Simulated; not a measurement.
# Cd4Pd6I2, PBE: a self-consistent calculation at fixed positions

Program: an electronic-structure code (development build), plane waves with its own PAW datasets. The cell is a known structure type with other elements put in, then strained and with its atoms displaced. It was generated, and needn't be a real material.

## Input

Lengths are in Å, energies in eV and positions fractional. Keys for the starting density, mixing and convergence are left out.

```yaml
crystal:
  lattice:
    - [4.095062, 4.816825, -0.123832]
    - [3.954695, -4.692865, 0.063594]
    - [1.303423, 0.167957, -7.350675]
  atoms:
    - { symbol: Cd, position: [0.159915, 0.882783, 0.992327] }
    - { symbol: Cd, position: [0.862301, 0.161495, 0.470414] }
    - { symbol: Cd, position: [0.665801, 0.349484, 0.902375] }
    - { symbol: Cd, position: [0.353096, 0.633523, 0.437905] }
    - { symbol: Pd, position: [0.177527, 0.111794, 0.66152] }
    - { symbol: Pd, position: [0.11469, 0.203071, 0.162873] }
    - { symbol: Pd, position: [0.024203, 0.439213, 0.939996] }
    - { symbol: Pd, position: [0.460852, 0.032725, 0.469826] }
    - { symbol: Pd, position: [0.423257, 0.32698, 0.224379] }
    - { symbol: Pd, position: [0.3192, 0.438163, 0.727936] }
    - { symbol: I, position: [0.612004, 0.859481, 0.968639] }
    - { symbol: I, position: [0.859541, 0.617027, 0.451453] }
kpoints:
  mp_grid: { grid: [3, 3, 3], shift: [0.5, 0.0, 0.5] }
magnetization:
  spin_polarized: false
scf:
  occupations: { method: fermi_dirac }
  lower_state_search: "off"
hamiltonian:
  pseudopotentials: { kind: paw }
  xc: pbe
basis:
  ecutwfc: 420
```

## Result

- Free energy: -89871.5443 eV per cell, -7489.2954 eV per atom (its zero depends on the PAW datasets)
- Energy extrapolated to zero smearing: -89871.4062 eV per cell
- Valence electrons: 222
- k-points at the start of the run: 14
- Spin: not polarised

Electrons near each atom are the smooth valence density's integral over a sphere (radii in Å: Cd 1.40, Pd 1.40, I 1.40). The spheres may overlap, only waves up to 11 Å⁻¹ are summed, and the values aren't ionic charges.

| Atom | Electrons |
|---|---|
| Cd 1 | 18.78 |
| Cd 2 | 18.85 |
| Cd 3 | 18.92 |
| Cd 4 | 18.97 |
| Pd 5 | 17.67 |
| Pd 6 | 17.88 |
| Pd 7 | 17.71 |
| Pd 8 | 17.54 |
| Pd 9 | 17.66 |
| Pd 10 | 17.80 |
| I 11 | 15.05 |
| I 12 | 15.05 |

Long-wave Fourier components of the smooth valence density, as its integral over the cell times exp(-iG·r), in electrons:

| h k l | d, Å | Re | Im |
|---|---|---|---|
| 0 0 1 | 7.336 | -1.90 | 2.45 |
| 1 0 0 | 6.149 | -2.07 | -32.9 |
| 0 1 0 | 6.014 | -5.84 | -38.4 |
| 1 0 1 | 5.154 | 12.7 | 4.32 |
| 0 1 1 | 4.931 | -6.35 | -8.31 |
| 1 -1 0 | 4.750 | 6.32 | 5.24 |
| 0 1 -1 | 4.414 | -6.29 | 4.70 |
| 1 0 -1 | 4.369 | 10.7 | -3.37 |
| 1 -1 1 | 4.061 | 1.79 | -20.0 |
| 1 1 0 | 3.957 | 1.41 | -12.8 |
| 1 -1 -1 | 3.917 | -1.31 | -11.0 |
| 1 1 1 | 3.781 | 0.40 | -3.81 |
| 0 0 2 | 3.668 | 50.1 | 25.4 |
| 1 0 2 | 3.410 | -22.1 | 16.7 |

This state isn't known to be the ground state.
